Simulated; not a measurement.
# ZnI2P2Sr2Ag2, BLYP: a self-consistent calculation at fixed positions

Program: an electronic-structure code (development build), plane waves with its own PAW datasets. The cell is a stack of two films. It was generated, and needn't be a real material.

## Input

Lengths are in Å, energies in eV and positions fractional. Keys for the starting density, mixing and convergence are left out.

```yaml
crystal:
  lattice:
    - [7.624866, 0.051299, 0.102948]
    - [0.60272, 4.133958, -0.041963]
    - [0.10632, -0.095625, 7.963171]
  atoms:
    - { symbol: Zn, position: [0.222493, 0.250226, 0.200299] }
    - { symbol: I, position: [0.973573, 0.86303, 0.087797] }
    - { symbol: I, position: [0.535789, 0.620031, 0.300786] }
    - { symbol: P, position: [0.172752, 0.107254, 0.877321] }
    - { symbol: P, position: [0.652945, 0.608776, 0.699741] }
    - { symbol: Sr, position: [0.893949, 0.125424, 0.530335] }
    - { symbol: Sr, position: [0.406962, 0.094712, 0.539942] }
    - { symbol: Ag, position: [0.656711, 0.107538, 0.861908] }
    - { symbol: Ag, position: [0.131141, 0.642383, 0.699045] }
kpoints:
  mp_grid: { grid: [3, 4, 3], shift: [0.5, 0.5, 0.0] }
magnetization:
  spin_polarized: false
scf:
  occupations: { method: fermi_dirac }
  lower_state_search: "off"
hamiltonian:
  pseudopotentials: { kind: paw }
  xc: blyp
basis:
  ecutwfc: 420
```

## Result

- Free energy: -42234.9226 eV per cell, -4692.7692 eV per atom (its zero depends on the PAW datasets)
- Energy extrapolated to zero smearing: -42234.8489 eV per cell
- Valence electrons: 114
- k-points at the start of the run: 18
- Spin: not polarised

Electrons near each atom are the smooth valence density's integral over a sphere (radii in Å: Zn 1.40, I 1.40, P 1.39, Sr 1.40, Ag 1.40). The spheres may overlap, only waves up to 11 Å⁻¹ are summed, and the values aren't ionic charges.

| Atom | Electrons |
|---|---|
| Zn 1 | 11.07 |
| I 2 | 15.11 |
| I 3 | 15.22 |
| P 4 | 4.41 |
| P 5 | 4.57 |
| Sr 6 | 8.10 |
| Sr 7 | 8.22 |
| Ag 8 | 18.09 |
| Ag 9 | 18.18 |

Long-wave Fourier components of the smooth valence density, as its integral over the cell times exp(-iG·r), in electrons:

| h k l | d, Å | Re | Im |
|---|---|---|---|
| 0 0 1 | 7.959 | 2.64 | 7.85 |
| 1 0 0 | 7.535 | 3.27 | -2.96 |
| 1 0 1 | 5.556 | 4.35 | 13.4 |
| 1 0 -1 | 5.391 | 14.8 | 0.26 |
| 0 1 0 | 4.129 | 10.7 | 3.01 |
| 0 0 2 | 3.980 | -17.9 | -7.66 |
| 1 1 0 | 3.877 | 6.35 | 21.4 |
| 2 0 0 | 3.768 | 7.75 | -26.0 |
| 0 1 -1 | 3.702 | 12.1 | -7.23 |
| 0 1 1 | 3.629 | 13.4 | 3.77 |
| 1 0 2 | 3.564 | -11.9 | -17.5 |
| 1 1 -1 | 3.495 | 25.1 | 13.6 |
| 1 0 -2 | 3.476 | 26.8 | 39.4 |
| 1 1 1 | 3.475 | -24.7 | 16.5 |

This state isn't known to be the ground state.
